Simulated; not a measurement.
# F6Rb2Co, PBE +U: a self-consistent calculation at fixed positions

Program: an electronic-structure code (development build), plane waves with its own PAW datasets. The cell matches entry 1532030 of the Crystallography Open Database, at 1.050 times its volume per atom.

## Input

Lengths are in Å, energies in eV and positions fractional. Keys for the starting density, mixing and convergence are left out.

```yaml
crystal:
  lattice:
    - [0.0, 4.2987125, 4.2987125]
    - [4.2987125, 0.0, 4.2987125]
    - [4.2987125, 4.2987125, 0.0]
  atoms:
    - { symbol: F, position: [0.805, 0.195, 0.195] }
    - { symbol: F, position: [0.195, 0.805, 0.195] }
    - { symbol: F, position: [0.195, 0.805, 0.805] }
    - { symbol: F, position: [0.805, 0.195, 0.805] }
    - { symbol: F, position: [0.195, 0.195, 0.805] }
    - { symbol: F, position: [0.805, 0.805, 0.195] }
    - { symbol: Rb, position: [0.25, 0.25, 0.25] }
    - { symbol: Rb, position: [0.75, 0.75, 0.75] }
    - { symbol: Co, position: [0.0, 0.0, 0.0] }
  symmetry: { detect: false, time_reversal: true }
kpoints:
  mp_grid: { grid: [4, 4, 4], shift: [0.0, 0.0, 0.0] }
magnetization:
  spin_polarized: true
scf:
  occupations: { method: fermi_dirac }
  lower_state_search: "off"
hamiltonian:
  pseudopotentials: { kind: paw }
  xc: pbe
  hubbard:
    projectors: all-electron-ortho-atomic
    sites: [{ species: Co, l: d, u_eff: 4.02 }]
basis:
  ecutwfc: 420
```

## Result

- Free energy: -16511.3251 eV per cell, -1834.5917 eV per atom (its zero depends on the PAW datasets)
- Energy extrapolated to zero smearing: -16511.3251 eV per cell
- Valence electrons: 77
- k-points at the start of the run: 36
- Spin: collinear
- Total spin moment of the cell: about 1.0 μB

Electrons near each atom are the smooth valence density's integral over a sphere (radii in Å: F 0.96, Rb 1.40, Co 1.39). The spheres may overlap, only waves up to 11 Å⁻¹ are summed, and the values aren't ionic charges. The spin moments are the program's own, from other spheres that don't overlap.

| Atom | Electrons | Spin moment, μB |
|---|---|---|
| F 1 | 6.79 | 0.01 |
| F 2 | 6.79 | 0.01 |
| F 3 | 6.79 | 0.01 |
| F 4 | 6.79 | 0.01 |
| F 5 | 6.79 | 0.01 |
| F 6 | 6.79 | 0.01 |
| Rb 7 | 7.48 | 0.00 |
| Rb 8 | 7.48 | 0.00 |
| Co 9 | 21.26 | 0.79 |

Eigenvalues of the Hubbard occupation matrices (spin up; spin down):

- Co 9 3d: 0.45 0.45 0.99 1.00 1.00; 0.23 0.40 0.40 0.99 0.99

Long-wave Fourier components of the smooth valence density, as its integral over the cell times exp(-iG·r), in electrons:

| h k l | d, Å | Re | Im |
|---|---|---|---|
| 0 0 1 | 4.964 | 27.8 | 0.00 |
| 0 1 0 | 4.964 | 27.8 | 0.00 |
| 1 0 0 | 4.964 | 27.8 | 0.00 |
| 1 1 1 | 4.964 | 27.8 | 0.00 |
| 0 1 1 | 4.299 | 17.7 | 0.00 |
| 1 0 1 | 4.299 | 17.7 | 0.00 |
| 1 1 0 | 4.299 | 17.7 | 0.00 |
| 0 1 -1 | 3.040 | 14.8 | 0.00 |
| 1 0 -1 | 3.040 | 14.8 | 0.00 |
| 1 1 2 | 3.040 | 14.8 | 0.00 |
| 1 2 1 | 3.040 | 14.8 | 0.00 |
| 1 -1 0 | 3.040 | 14.8 | 0.00 |
| 2 1 1 | 3.040 | 14.8 | 0.00 |
| 0 1 2 | 2.592 | 9.42 | 0.00 |

This state isn't known to be the ground state.
